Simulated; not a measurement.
# LaO2, r2SCAN: a self-consistent calculation at fixed positions

Program: an electronic-structure code (development build), plane waves with its own PAW datasets. The cell is a known structure type with other elements put in, then strained and with its atoms displaced. It was generated, and needn't be a real material.

## Input

Lengths are in Å, energies in eV and positions fractional. Keys for the starting density, mixing and convergence are left out.

```yaml
crystal:
  lattice:
    - [0.012733, 2.859382, 2.759041]
    - [2.908105, 0.034536, 2.737239]
    - [2.894805, 2.824281, 0.047835]
  atoms:
    - { symbol: La, position: [0.98891, 0.023521, 0.029704] }
    - { symbol: O, position: [0.310798, 0.232434, 0.194647] }
    - { symbol: O, position: [0.713097, 0.756156, 0.775792] }
kpoints:
  mp_grid: { grid: [6, 6, 6], shift: [0.0, 0.5, 0.0] }
magnetization:
  spin_polarized: false
scf:
  occupations: { method: fermi_dirac }
  lower_state_search: "off"
hamiltonian:
  pseudopotentials: { kind: paw }
  xc: r2scan
basis:
  ecutwfc: 500
```

## Result

- Free energy: -7404.6101 eV per cell, -2468.2034 eV per atom (its zero depends on the PAW datasets)
- Energy extrapolated to zero smearing: -7404.5422 eV per cell
- Valence electrons: 23
- k-points at the start of the run: 108
- Spin: not polarised

Electrons near each atom are the smooth valence density's integral over a sphere (radii in Å: La 1.40, O 0.95). The spheres may overlap, only waves up to 11 Å⁻¹ are summed, and the values aren't ionic charges.

| Atom | Electrons |
|---|---|
| La 1 | 8.37 |
| O 2 | 5.64 |
| O 3 | 5.62 |

Long-wave Fourier components of the smooth valence density, as its integral over the cell times exp(-iG·r), in electrons:

| h k l | d, Å | Re | Im |
|---|---|---|---|
| 1 1 1 | 3.285 | 4.33 | -1.23 |
| 1 0 0 | 3.265 | 1.77 | 0.54 |
| 0 1 0 | 3.229 | 5.26 | -0.64 |
| 0 0 1 | 3.209 | 6.85 | -0.62 |
| 0 1 1 | 2.895 | -4.69 | -2.34 |
| 1 0 1 | 2.824 | -5.04 | -0.58 |
| 1 1 0 | 2.724 | -4.85 | 0.06 |
| 1 -1 0 | 2.022 | 7.09 | -0.32 |
| 1 1 2 | 2.021 | 7.12 | 0.21 |
| 1 2 1 | 1.993 | 7.26 | -0.02 |
| 2 1 1 | 1.985 | 7.14 | -0.39 |
| 1 0 -1 | 1.974 | 6.26 | -0.51 |
| 0 1 -1 | 1.936 | 6.87 | -0.28 |
| 1 2 2 | 1.740 | 2.22 | -0.06 |

This state isn't known to be the ground state.
